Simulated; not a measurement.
# NSH3, r2SCAN0: a self-consistent calculation at fixed positions

Program: an electronic-structure code (development build), plane waves with its own PAW datasets. The system is an isolated atom, molecule or cluster in a periodic box.

## Input

Lengths are in Å, energies in eV and positions fractional. Keys for the starting density, mixing and convergence are left out.

```yaml
crystal:
  lattice:
    - [11.177297, 0.0, 0.0]
    - [0.0, 11.170112, 0.0]
    - [0.0, 0.0, 11.324569]
  atoms:
    - { symbol: "N", position: [0.501652173, 0.590551496, 0.536819262] }
    - { symbol: S, position: [0.553181853, 0.52566093, 0.403863989] }
    - { symbol: H, position: [0.530267158, 0.543328727, 0.596136011] }
    - { symbol: H, position: [0.409185309, 0.588025494, 0.524375542] }
    - { symbol: H, position: [0.590814691, 0.409448504, 0.445416544] }
kpoints:
  mp_grid: { grid: [1, 1, 1], shift: [0, 0, 0] }
magnetization:
  spin_polarized: false
scf:
  occupations: { method: fixed }
hamiltonian:
  pseudopotentials: { kind: paw }
  xc: r2scan0
basis:
  ecutwfc: 500
```

## Result

- Free energy: -1337.3542 eV per cell, -267.4708 eV per atom (its zero depends on the PAW datasets)
- Valence electrons: 14
- k-points at the start of the run: 1
- Spin: not polarised

Electrons near each atom are the smooth valence density's integral over a sphere (radii in Å: N 1.02, S 1.32, H 0.66). The spheres may overlap, only waves up to 11 Å⁻¹ are summed, and the values aren't ionic charges.

| Atom | Electrons |
|---|---|
| N 1 | 5.43 |
| S 2 | 5.60 |
| H 3 | 1.19 |
| H 4 | 0.92 |
| H 5 | 0.68 |

Long-wave Fourier components of the smooth valence density, as its integral over the cell times exp(-iG·r), in electrons:

| h k l | d, Å | Re | Im |
|---|---|---|---|
| 0 0 1 | 11.325 | -12.0 | -1.84 |
| 1 0 0 | 11.177 | -12.8 | 2.15 |
| 0 1 0 | 11.170 | -12.2 | 3.89 |
| 1 0 1 | 7.955 | 12.1 | -0.21 |
| 1 0 -1 | 7.955 | 9.85 | -3.15 |
| 0 1 1 | 7.952 | 9.89 | -1.65 |
| 0 1 -1 | 7.952 | 10.9 | -5.33 |
| 1 1 0 | 7.901 | 11.1 | -5.64 |
| 1 -1 0 | 7.901 | 11.0 | 1.72 |
| 1 1 1 | 6.480 | -10.1 | 3.46 |
| 1 1 -1 | 6.480 | -9.04 | 6.25 |
| 1 -1 1 | 6.480 | -10.9 | -3.38 |
| 1 -1 -1 | 6.480 | -7.86 | -0.19 |
| 0 0 2 | 5.662 | 7.46 | 2.00 |

This state isn't known to be the ground state.
